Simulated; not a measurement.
# C2BH2, B3LYP: a self-consistent calculation at fixed positions

Program: an electronic-structure code (development build), plane waves with its own PAW datasets. The system is an isolated atom, molecule or cluster in a periodic box.

## Input

Lengths are in Å, energies in eV and positions fractional. Keys for the starting density, mixing and convergence are left out.

```yaml
crystal:
  lattice:
    - [10.712698, 0.0, 0.0]
    - [0.0, 8.91784, 0.0]
    - [0.0, 0.0, 11.890111]
  atoms:
    - { symbol: C, position: [0.431250218, 0.543061912, 0.619491098], spin: 1.0 }
    - { symbol: C, position: [0.49689271, 0.523338709, 0.525599504], spin: 0.0 }
    - { symbol: B, position: [0.565807517, 0.497390489, 0.430781068], spin: 0.0 }
    - { symbol: H, position: [0.375203443, 0.456938088, 0.650601999], spin: 0.0 }
    - { symbol: H, position: [0.624796557, 0.482193532, 0.349398001], spin: 0.0 }
kpoints:
  mp_grid: { grid: [1, 1, 1], shift: [0, 0, 0] }
magnetization:
  spin_polarized: true
scf:
  occupations: { method: fermi_dirac }
hamiltonian:
  pseudopotentials: { kind: paw }
  xc: b3lyp
basis:
  ecutwfc: 420
```

## Result

- Free energy: -688.6108 eV per cell, -137.7222 eV per atom (its zero depends on the PAW datasets)
- Energy extrapolated to zero smearing: -688.6108 eV per cell
- Valence electrons: 13
- k-points at the start of the run: 1
- Spin: collinear
- Total spin moment of the cell: about 1.0 μB

Electrons near each atom are the smooth valence density's integral over a sphere (radii in Å: C 1.06, B 1.15, H 0.66). The spheres may overlap, only waves up to 11 Å⁻¹ are summed, and the values aren't ionic charges. The spin moments are the program's own, from other spheres that don't overlap.

| Atom | Electrons | Spin moment, μB |
|---|---|---|
| C 1 | 4.17 | 0.10 |
| C 2 | 4.42 | -0.01 |
| B 3 | 3.29 | 0.06 |
| H 4 | 0.91 | 0.02 |
| H 5 | 0.79 | -0.01 |

Long-wave Fourier components of the smooth valence density, as its integral over the cell times exp(-iG·r), in electrons:

| h k l | d, Å | Re | Im |
|---|---|---|---|
| 0 0 1 | 11.890 | -10.4 | 2.13 |
| 1 0 0 | 10.713 | -11.3 | -0.57 |
| 0 1 0 | 8.918 | -11.8 | 1.27 |
| 1 0 1 | 7.959 | 11.6 | -1.66 |
| 1 0 -1 | 7.959 | 6.60 | 2.18 |
| 0 1 1 | 7.134 | 8.70 | -2.93 |
| 0 1 -1 | 7.134 | 10.2 | 0.83 |
| 1 1 0 | 6.854 | 10.6 | -0.70 |
| 1 -1 0 | 6.854 | 9.90 | 1.67 |
| 0 0 2 | 5.945 | 4.60 | -2.76 |
| 1 1 1 | 5.938 | -10.2 | 2.58 |
| 1 1 -1 | 5.938 | -6.92 | -1.06 |
| 1 -1 1 | 5.938 | -11.0 | 0.40 |
| 1 -1 -1 | 5.938 | -5.11 | -2.78 |

This state isn't known to be the ground state.
